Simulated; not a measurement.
# Gd4Ni4, PBE: a self-consistent calculation at fixed positions

Program: an electronic-structure code (development build), plane waves with its own PAW datasets. The cell matches entry 1539780 of the Crystallography Open Database, at 1.047 times its volume per atom.

## Input

Lengths are in Å, energies in eV and positions fractional. Keys for the starting density, mixing and convergence are left out.

```yaml
crystal:
  lattice:
    - [1.91803588, 5.26216038, 0.0]
    - [3.83607176, -10.52432076, 0.0]
    - [0.0, 0.0, -4.28588113]
  atoms:
    - { symbol: Gd, position: [0.14, 0.43, 0.75], spin: 7.0 }
    - { symbol: Gd, position: [0.14, 0.93, 0.75], spin: -7.0 }
    - { symbol: Gd, position: [0.86, 0.07, 0.25], spin: 7.0 }
    - { symbol: Gd, position: [0.86, 0.57, 0.25], spin: -7.0 }
    - { symbol: Ni, position: [0.428, 0.286, 0.75], spin: 2.0 }
    - { symbol: Ni, position: [0.428, 0.786, 0.75], spin: -2.0 }
    - { symbol: Ni, position: [0.572, 0.214, 0.25], spin: 2.0 }
    - { symbol: Ni, position: [0.572, 0.714, 0.25], spin: -2.0 }
kpoints:
  mp_grid: { grid: [5, 3, 4], shift: [0.0, 0.0, 0.5] }
magnetization:
  spin_polarized: true
scf:
  occupations: { method: fermi_dirac }
  lower_state_search: "off"
hamiltonian:
  pseudopotentials: { kind: paw }
  xc: pbe
basis:
  ecutwfc: 420
```

## Result

- Free energy: -60691.1147 eV per cell, -7586.3893 eV per atom (its zero depends on the PAW datasets)
- Energy extrapolated to zero smearing: -60691.0050 eV per cell
- Valence electrons: 144
- k-points at the start of the run: 16
- Spin: collinear
- Total spin moment of the cell: about 0.0 μB

Electrons near each atom are the smooth valence density's integral over a sphere (radii in Å: Gd 1.40, Ni 1.38). The spheres may overlap, only waves up to 11 Å⁻¹ are summed, and the values aren't ionic charges. The spin moments are the program's own, from other spheres that don't overlap.

| Atom | Electrons | Spin moment, μB |
|---|---|---|
| Gd 1 | 15.70 | 6.99 |
| Gd 2 | 15.70 | -6.99 |
| Gd 3 | 15.70 | 6.99 |
| Gd 4 | 15.70 | -6.99 |
| Ni 5 | 17.56 | -0.04 |
| Ni 6 | 17.56 | 0.04 |
| Ni 7 | 17.56 | -0.04 |
| Ni 8 | 17.56 | 0.04 |

Long-wave Fourier components of the smooth valence density, as its integral over the cell times exp(-iG·r), in electrons:

| h k l | d, Å | Re | Im |
|---|---|---|---|
| 1 -2 0 | 5.262 | 29.5 | 0.00 |
| 0 2 0 | 3.604 | -22.6 | 0.00 |
| 1 0 0 | 3.604 | -22.6 | 0.00 |
| 1 -2 1 | 3.323 | -0.61 | 0.00 |
| 1 -2 -1 | 3.323 | 0.61 | 0.00 |
| 0 2 1 | 2.758 | -52.5 | 0.00 |
| 0 2 -1 | 2.758 | 52.5 | 0.00 |
| 1 0 1 | 2.758 | 52.5 | 0.00 |
| 1 0 -1 | 2.758 | -52.5 | 0.00 |
| 2 -4 0 | 2.631 | -46.4 | 0.00 |
| 1 -4 0 | 2.589 | -42.3 | 0.00 |
| 2 -2 0 | 2.589 | -42.3 | 0.00 |
| 2 -4 1 | 2.242 | -55.5 | 0.00 |
| 2 -4 -1 | 2.242 | 55.5 | 0.00 |

This state isn't known to be the ground state.
